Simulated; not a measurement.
# NiSLi, r2SCAN0: a self-consistent calculation at fixed positions

Program: an electronic-structure code (development build), plane waves with its own PAW datasets. The cell is a known structure type with other elements put in, then strained and with its atoms displaced. It was generated, and needn't be a real material.

## Input

Lengths are in Å, energies in eV and positions fractional. Keys for the starting density, mixing and convergence are left out.

```yaml
crystal:
  lattice:
    - [2.229403, 3.805981, -0.084444]
    - [-2.186548, 3.781239, -0.068331]
    - [-0.015178, -0.083088, 4.143706]
  atoms:
    - { symbol: Ni, position: [0.636458, 0.662194, 0.012255] }
    - { symbol: S, position: [0.68817, 0.682417, 0.476493] }
    - { symbol: Li, position: [0.017999, 0.005568, 0.502546] }
kpoints:
  mp_grid: { grid: [3, 3, 3], shift: [0, 0, 0] }
magnetization:
  spin_polarized: false
scf:
  occupations: { method: fermi_dirac, width: 0.0564 }
hamiltonian:
  pseudopotentials: { kind: paw }
  xc: r2scan0
basis:
  ecutwfc: 500
```

## Result

The hybrid ran on the mesh above. Its free energy and density were then corrected to a 5×5×4 mesh, by adding the change that an r2SCAN run showed between the two meshes.

- Free energy: -6953.8927 eV per cell, -2317.9642 eV per atom (its zero depends on the PAW datasets)
- Valence electrons: 27
- k-points at the start of the run: 14
- Spin: not polarised

Electrons near each atom are the smooth valence density's integral over a sphere (radii in Å: Ni 1.38, S 1.32, Li 1.40). The spheres may overlap, only waves up to 11 Å⁻¹ are summed, and the values aren't ionic charges.

| Atom | Electrons |
|---|---|
| Ni 1 | 17.85 |
| S 2 | 5.69 |
| Li 3 | 2.55 |

Long-wave Fourier components of the smooth valence density, as its integral over the cell times exp(-iG·r), in electrons:

| h k l | d, Å | Re | Im |
|---|---|---|---|
| 0 0 1 | 4.141 | 9.27 | -1.80 |
| 1 0 0 | 3.834 | -9.25 | 14.5 |
| 0 1 0 | 3.798 | -7.39 | 16.0 |
| 1 1 0 | 3.791 | -4.98 | -17.1 |
| 1 1 -1 | 2.854 | -2.89 | -11.3 |
| 1 0 -1 | 2.851 | -10.7 | 7.19 |
| 0 1 -1 | 2.819 | -8.97 | 8.47 |
| 0 1 1 | 2.779 | -6.52 | 9.88 |
| 1 0 1 | 2.777 | -8.38 | 8.86 |
| 1 1 1 | 2.742 | -5.40 | -10.0 |
| 1 -1 0 | 2.208 | 14.1 | 1.67 |
| 2 1 0 | 2.204 | 12.9 | 3.68 |
| 1 2 0 | 2.183 | 13.5 | 2.10 |
| 0 0 2 | 2.071 | 13.1 | -1.52 |

A later search on this cell and these settings reached a state 21 meV per atom lower, so the state above isn't the ground state.
